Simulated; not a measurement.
# Ho2C2Cl2, a composed functional: a self-consistent calculation at fixed positions

Program: an electronic-structure code (development build), plane waves with its own PAW datasets. The cell is a known structure type with other elements put in, at an estimated volume. It was generated, and needn't be a real material.

## Input

Lengths are in Å, energies in eV and positions fractional. Keys for the starting density, mixing and convergence are left out.

```yaml
crystal:
  lattice:
    - [3.87988326, 0.0, 0.0]
    - [0.0, 3.87988326, 0.0]
    - [0.0, 0.0, 6.57975482]
  atoms:
    - { symbol: Ho, position: [0.0, 0.5, 0.17] }
    - { symbol: Ho, position: [0.5, 0.0, 0.83] }
    - { symbol: C, position: [0.0, 0.0, 0.0] }
    - { symbol: C, position: [0.5, 0.5, 0.0] }
    - { symbol: Cl, position: [0.0, 0.5, 0.63] }
    - { symbol: Cl, position: [0.5, 0.0, 0.37] }
kpoints:
  mp_grid: { grid: [5, 5, 3], shift: [0.0, 0.0, 0.5] }
magnetization:
  spin_polarized: false
scf:
  occupations: { method: fermi_dirac }
  lower_state_search: "off"
hamiltonian:
  pseudopotentials: { kind: paw }
  xc: { exchange: pbe, correlation: pbe }
basis:
  ecutwfc: 420
```

## Result

- Free energy: -25296.4386 eV per cell, -4216.0731 eV per atom (its zero depends on the PAW datasets)
- Energy extrapolated to zero smearing: -25295.9667 eV per cell
- Valence electrons: 64
- k-points at the start of the run: 12
- Spin: not polarised

Electrons near each atom are the smooth valence density's integral over a sphere (radii in Å: Ho 1.40, C 1.06, Cl 1.28). The spheres may overlap, only waves up to 11 Å⁻¹ are summed, and the values aren't ionic charges.

| Atom | Electrons |
|---|---|
| Ho 1 | 19.29 |
| Ho 2 | 19.29 |
| C 3 | 3.67 |
| C 4 | 3.67 |
| Cl 5 | 6.22 |
| Cl 6 | 6.22 |

Long-wave Fourier components of the smooth valence density, as its integral over the cell times exp(-iG·r), in electrons:

| h k l | d, Å | Re | Im |
|---|---|---|---|
| 0 0 1 | 6.580 | 17.0 | 0.00 |
| 0 1 1 | 3.342 | 0.00 | 19.5 |
| 0 1 -1 | 3.342 | 0.00 | -19.5 |
| 1 0 1 | 3.342 | 0.00 | -19.5 |
| 1 0 -1 | 3.342 | 0.00 | 19.5 |
| 0 0 2 | 3.290 | -10.5 | 0.00 |
| 1 1 0 | 2.744 | -27.3 | 0.00 |
| 1 -1 0 | 2.744 | -27.3 | 0.00 |
| 1 1 1 | 2.532 | -4.08 | 0.00 |
| 1 1 -1 | 2.532 | -4.08 | 0.00 |
| 1 -1 1 | 2.532 | -4.08 | 0.00 |
| 1 -1 -1 | 2.532 | -4.08 | 0.00 |
| 0 1 2 | 2.509 | 0.00 | 25.2 |
| 0 1 -2 | 2.509 | 0.00 | -25.2 |

This state isn't known to be the ground state.
